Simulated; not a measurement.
# RbZn4P3, a composed functional: a self-consistent calculation at fixed positions

Program: an electronic-structure code (development build), plane waves with its own PAW datasets. The cell is a known structure type with other elements put in, then strained and with its atoms displaced. It was generated, and needn't be a real material.

## Input

Lengths are in Å, energies in eV and positions fractional. Keys for the starting density, mixing and convergence are left out.

```yaml
crystal:
  lattice:
    - [4.013941, 0.021315, -0.04248]
    - [0.021315, 4.147191, 0.042421]
    - [-0.105451, 0.105305, 10.019611]
  atoms:
    - { symbol: Rb, position: [0.98069, 0.016938, 0.507695] }
    - { symbol: Zn, position: [0.976904, 0.477836, 0.145684] }
    - { symbol: Zn, position: [0.504436, 0.028206, 0.168115] }
    - { symbol: Zn, position: [0.01243, 0.531519, 0.842757] }
    - { symbol: Zn, position: [0.490447, 0.039495, 0.843034] }
    - { symbol: P, position: [0.424595, 0.504958, 0.285413] }
    - { symbol: P, position: [0.476168, 0.476577, 0.704448] }
    - { symbol: P, position: [0.992395, 0.004054, 0.015982] }
kpoints:
  mp_grid: { grid: [5, 4, 2], shift: [0.0, 0.5, 0.5] }
magnetization:
  spin_polarized: false
scf:
  occupations: { method: fermi_dirac, width: 0.0103 }
  lower_state_search: "off"
hamiltonian:
  pseudopotentials: { kind: paw }
  xc: { exchange: { slater: 0.72, rpbe: 0.28 }, correlation: lyp }
basis:
  ecutwfc: 420
```

## Result

- Free energy: -18323.5453 eV per cell, -2290.4432 eV per atom (its zero depends on the PAW datasets)
- Energy extrapolated to zero smearing: -18323.5453 eV per cell
- Valence electrons: 72
- k-points at the start of the run: 20
- Spin: not polarised

Electrons near each atom are the smooth valence density's integral over a sphere (radii in Å: Rb 1.40, Zn 1.40, P 1.39). The spheres may overlap, only waves up to 11 Å⁻¹ are summed, and the values aren't ionic charges.

| Atom | Electrons |
|---|---|
| Rb 1 | 7.41 |
| Zn 2 | 11.50 |
| Zn 3 | 11.42 |
| Zn 4 | 11.27 |
| Zn 5 | 11.29 |
| P 6 | 4.57 |
| P 7 | 4.50 |
| P 8 | 4.62 |

Long-wave Fourier components of the smooth valence density, as its integral over the cell times exp(-iG·r), in electrons:

| h k l | d, Å | Re | Im |
|---|---|---|---|
| 0 0 1 | 10.016 | 19.4 | -0.09 |
| 0 0 2 | 5.008 | -12.4 | -1.55 |
| 0 1 0 | 4.146 | 2.42 | -4.60 |
| 1 0 0 | 4.013 | 2.76 | -0.65 |
| 0 1 1 | 3.860 | -4.02 | -1.97 |
| 0 1 -1 | 3.803 | -0.80 | -0.58 |
| 1 0 -1 | 3.753 | -1.85 | -0.47 |
| 1 0 1 | 3.698 | 1.22 | 0.71 |
| 0 0 3 | 3.339 | -34.1 | 0.29 |
| 0 1 2 | 3.227 | 5.70 | 1.23 |
| 1 0 -2 | 3.165 | 9.07 | 3.17 |
| 0 1 -2 | 3.162 | 10.0 | 0.66 |
| 1 0 2 | 3.100 | 14.2 | 0.28 |
| 1 1 0 | 2.899 | -23.3 | 4.52 |

This state isn't known to be the ground state.
